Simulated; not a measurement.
# AgZn2Dy, r2SCAN: a self-consistent calculation at fixed positions

Program: an electronic-structure code (development build), plane waves with its own PAW datasets. The cell is a known structure type with other elements put in, then strained and with its atoms displaced. It was generated, and needn't be a real material.

## Input

Lengths are in Å, energies in eV and positions fractional. Keys for the starting density, mixing and convergence are left out.

```yaml
crystal:
  lattice:
    - [0.01387, 3.38795, 3.40504]
    - [3.454482, -0.044552, 3.463462]
    - [3.471384, 3.463274, -0.061455]
  atoms:
    - { symbol: Ag, position: [0.010958, 0.008321, 0.966152] }
    - { symbol: Zn, position: [0.23567, 0.239967, 0.268477] }
    - { symbol: Zn, position: [0.783684, 0.740494, 0.741074] }
    - { symbol: Dy, position: [0.509089, 0.510517, 0.505717] }
kpoints:
  mp_grid: { grid: [5, 5, 5], shift: [0.0, 0.5, 0.5] }
magnetization:
  spin_polarized: false
scf:
  occupations: { method: fermi_dirac }
  lower_state_search: standard
hamiltonian:
  pseudopotentials: { kind: paw }
  xc: r2scan
basis:
  ecutwfc: 500
```

## Result

- Free energy: -24869.5170 eV per cell, -6217.3792 eV per atom (its zero depends on the PAW datasets)
- Energy extrapolated to zero smearing: -24869.3430 eV per cell
- Valence electrons: 63
- k-points at the start of the run: 63
- Spin: not polarised

Electrons near each atom are the smooth valence density's integral over a sphere (radii in Å: Ag 1.40, Zn 1.40, Dy 1.40). The spheres may overlap, only waves up to 11 Å⁻¹ are summed, and the values aren't ionic charges.

| Atom | Electrons |
|---|---|
| Ag 1 | 18.00 |
| Zn 2 | 11.16 |
| Zn 3 | 11.16 |
| Dy 4 | 17.81 |

Long-wave Fourier components of the smooth valence density, as its integral over the cell times exp(-iG·r), in electrons:

| h k l | d, Å | Re | Im |
|---|---|---|---|
| 0 0 1 | 4.050 | -1.98 | 3.78 |
| 0 1 0 | 4.024 | 0.07 | 0.22 |
| 1 1 1 | 3.955 | -1.10 | 3.77 |
| 1 0 0 | 3.934 | 2.94 | -0.35 |
| 1 1 0 | 3.463 | 9.53 | -3.39 |
| 0 1 1 | 3.456 | 9.33 | 0.23 |
| 1 0 1 | 3.446 | 9.38 | 2.34 |
| 0 1 -1 | 2.486 | 36.1 | -1.78 |
| 1 1 2 | 2.451 | 35.4 | 0.23 |
| 1 0 -1 | 2.447 | 35.3 | -3.61 |
| 1 2 1 | 2.446 | 35.8 | -1.49 |
| 1 -1 0 | 2.429 | 35.6 | -1.86 |
| 2 1 1 | 2.402 | 34.9 | -3.30 |
| 1 1 -1 | 2.109 | 2.34 | -2.02 |

This state isn't known to be the ground state.
